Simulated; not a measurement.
# Te4Hf4Dy2B4, a composed functional: a self-consistent calculation at fixed positions

Program: an electronic-structure code (development build), plane waves with its own PAW datasets. The cell is a stack of two films. It was generated, and needn't be a real material.

## Input

Lengths are in Å, energies in eV and positions fractional. Keys for the starting density, mixing and convergence are left out.

```yaml
crystal:
  lattice:
    - [3.763407, 0.031435, 0.02497]
    - [-1.846254, 4.129329, 0.051665]
    - [0.125167, 0.28515, 18.709316]
  atoms:
    - { symbol: Te, position: [0.497796, 0.712741, 0.478555] }
    - { symbol: Te, position: [0.816498, 0.405765, 0.125517] }
    - { symbol: Te, position: [0.195883, 0.063521, 0.303471] }
    - { symbol: Te, position: [0.114214, 0.041829, 0.652666] }
    - { symbol: Hf, position: [0.532512, 0.751625, 0.044106] }
    - { symbol: Hf, position: [0.868774, 0.372768, 0.392506] }
    - { symbol: Hf, position: [0.547678, 0.756608, 0.220705] }
    - { symbol: Hf, position: [0.855742, 0.364807, 0.568794] }
    - { symbol: Dy, position: [0.215624, 0.713873, 0.778277] }
    - { symbol: Dy, position: [0.540044, 0.351579, 0.901425] }
    - { symbol: B, position: [0.513411, 0.267791, 0.758081] }
    - { symbol: B, position: [0.766237, 0.876421, 0.873605] }
    - { symbol: B, position: [0.975366, 0.201809, 0.790271] }
    - { symbol: B, position: [0.250495, 0.798363, 0.92696] }
kpoints:
  mp_grid: { grid: [5, 4, 1], shift: [0.0, 0.0, 0.5] }
magnetization:
  spin_polarized: false
scf:
  occupations: { method: fermi_dirac }
  lower_state_search: "off"
hamiltonian:
  pseudopotentials: { kind: paw }
  xc: { exchange: { pbe: 0.16, rpbe: 0.84 }, correlation: lyp }
basis:
  ecutwfc: 420
```

## Result

- Free energy: -112641.5866 eV per cell, -8045.8276 eV per atom (its zero depends on the PAW datasets)
- Energy extrapolated to zero smearing: -112640.9177 eV per cell
- Valence electrons: 220
- k-points at the start of the run: 11
- Spin: not polarised

Electrons near each atom are the smooth valence density's integral over a sphere (radii in Å: Te 1.40, Hf 1.40, Dy 1.40, B 1.15). The spheres may overlap, only waves up to 11 Å⁻¹ are summed, and the values aren't ionic charges.

| Atom | Electrons |
|---|---|
| Te 1 | 14.34 |
| Te 2 | 14.34 |
| Te 3 | 14.41 |
| Te 4 | 14.37 |
| Hf 5 | 23.91 |
| Hf 6 | 23.97 |
| Hf 7 | 23.97 |
| Hf 8 | 24.02 |
| Dy 9 | 18.36 |
| Dy 10 | 18.21 |
| B 11 | 2.78 |
| B 12 | 2.76 |
| B 13 | 2.91 |
| B 14 | 2.69 |

Long-wave Fourier components of the smooth valence density, as its integral over the cell times exp(-iG·r), in electrons:

| h k l | d, Å | Re | Im |
|---|---|---|---|
| 0 0 1 | 18.701 | -7.54 | -12.7 |
| 0 0 2 | 9.351 | 1.82 | -1.27 |
| 0 0 3 | 6.234 | -7.64 | 1.56 |
| 0 0 4 | 4.675 | -5.79 | -15.4 |
| 0 1 0 | 4.143 | -27.4 | 10.3 |
| 0 1 1 | 4.071 | 15.8 | 32.8 |
| 0 1 -1 | 4.019 | -9.24 | 29.3 |
| 0 1 2 | 3.832 | -10.8 | -18.8 |
| 0 1 -2 | 3.746 | -41.1 | -5.69 |
| 0 0 5 | 3.740 | 17.5 | -6.86 |
| 0 1 3 | 3.500 | 46.5 | -2.27 |
| 1 0 0 | 3.448 | -17.2 | 20.9 |
| 1 0 1 | 3.405 | -21.3 | 10.8 |
| 1 -1 0 | 3.405 | -27.9 | 15.2 |

This state isn't known to be the ground state.
